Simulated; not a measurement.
# Pb4Mg4Ba2, r2SCAN: a self-consistent calculation at fixed positions

Program: an electronic-structure code (development build), plane waves with its own PAW datasets. The cell is strained, with displaced atoms. It was generated, and needn't be a real material.

## Input

Lengths are in Å, energies in eV and positions fractional. Keys for the starting density, mixing and convergence are left out.

```yaml
crystal:
  lattice:
    - [4.877058, 0.022407, 0.025642]
    - [0.022407, 4.908682, 0.015132]
    - [0.062105, 0.036649, 12.064185]
  atoms:
    - { symbol: Pb, position: [0.00559, 0.492869, 0.865274] }
    - { symbol: Pb, position: [0.514215, 0.997786, 0.135146] }
    - { symbol: Mg, position: [0.00143, 0.002881, 0.997095] }
    - { symbol: Mg, position: [0.511792, 0.4908, 0.994179] }
    - { symbol: Mg, position: [0.00816, 0.512959, 0.634714] }
    - { symbol: Mg, position: [0.50478, 0.996621, 0.367611] }
    - { symbol: Ba, position: [0.001343, 0.505283, 0.2562] }
    - { symbol: Ba, position: [0.502774, 0.007346, 0.749206] }
    - { symbol: Pb, position: [0.013526, 0.003026, 0.502553] }
    - { symbol: Pb, position: [0.503821, 0.505853, 0.49812] }
kpoints:
  mp_grid: { grid: [4, 4, 2], shift: [0.5, 0.0, 0.5] }
magnetization:
  spin_polarized: false
scf:
  occupations: { method: fermi_dirac }
  lower_state_search: "off"
hamiltonian:
  pseudopotentials: { kind: paw }
  xc: r2scan
basis:
  ecutwfc: 500
```

## Result

- Free energy: -67322.9317 eV per cell, -6732.2932 eV per atom (its zero depends on the PAW datasets)
- Energy extrapolated to zero smearing: -67322.8940 eV per cell
- Valence electrons: 116
- k-points at the start of the run: 16
- Spin: not polarised

Electrons near each atom are the smooth valence density's integral over a sphere (radii in Å: Pb 1.40, Mg 1.40, Ba 1.40). The spheres may overlap, only waves up to 11 Å⁻¹ are summed, and the values aren't ionic charges.

| Atom | Electrons |
|---|---|
| Pb 1 | 12.27 |
| Pb 2 | 12.23 |
| Mg 3 | 8.87 |
| Mg 4 | 8.88 |
| Mg 5 | 8.98 |
| Mg 6 | 8.98 |
| Ba 7 | 7.35 |
| Ba 8 | 7.36 |
| Pb 9 | 12.16 |
| Pb 10 | 12.16 |

Long-wave Fourier components of the smooth valence density, as its integral over the cell times exp(-iG·r), in electrons:

| h k l | d, Å | Re | Im |
|---|---|---|---|
| 0 0 1 | 12.063 | -3.01 | 0.66 |
| 0 0 2 | 6.032 | 21.9 | 1.39 |
| 0 1 0 | 4.909 | 0.05 | 0.00 |
| 1 0 0 | 4.877 | 0.02 | 0.36 |
| 0 1 1 | 4.556 | 0.68 | -17.8 |
| 1 0 1 | 4.538 | 1.33 | 18.1 |
| 0 1 -1 | 4.537 | -0.50 | 14.6 |
| 1 0 -1 | 4.505 | -1.32 | -14.8 |
| 0 0 3 | 4.021 | -5.99 | 1.17 |
| 0 1 2 | 3.818 | 1.22 | -4.87 |
| 1 0 2 | 3.812 | 0.29 | 2.60 |
| 0 1 -2 | 3.796 | -0.82 | 3.97 |
| 1 0 -2 | 3.773 | -0.62 | -2.78 |
| 1 1 0 | 3.475 | -8.45 | 0.32 |

This state isn't known to be the ground state.
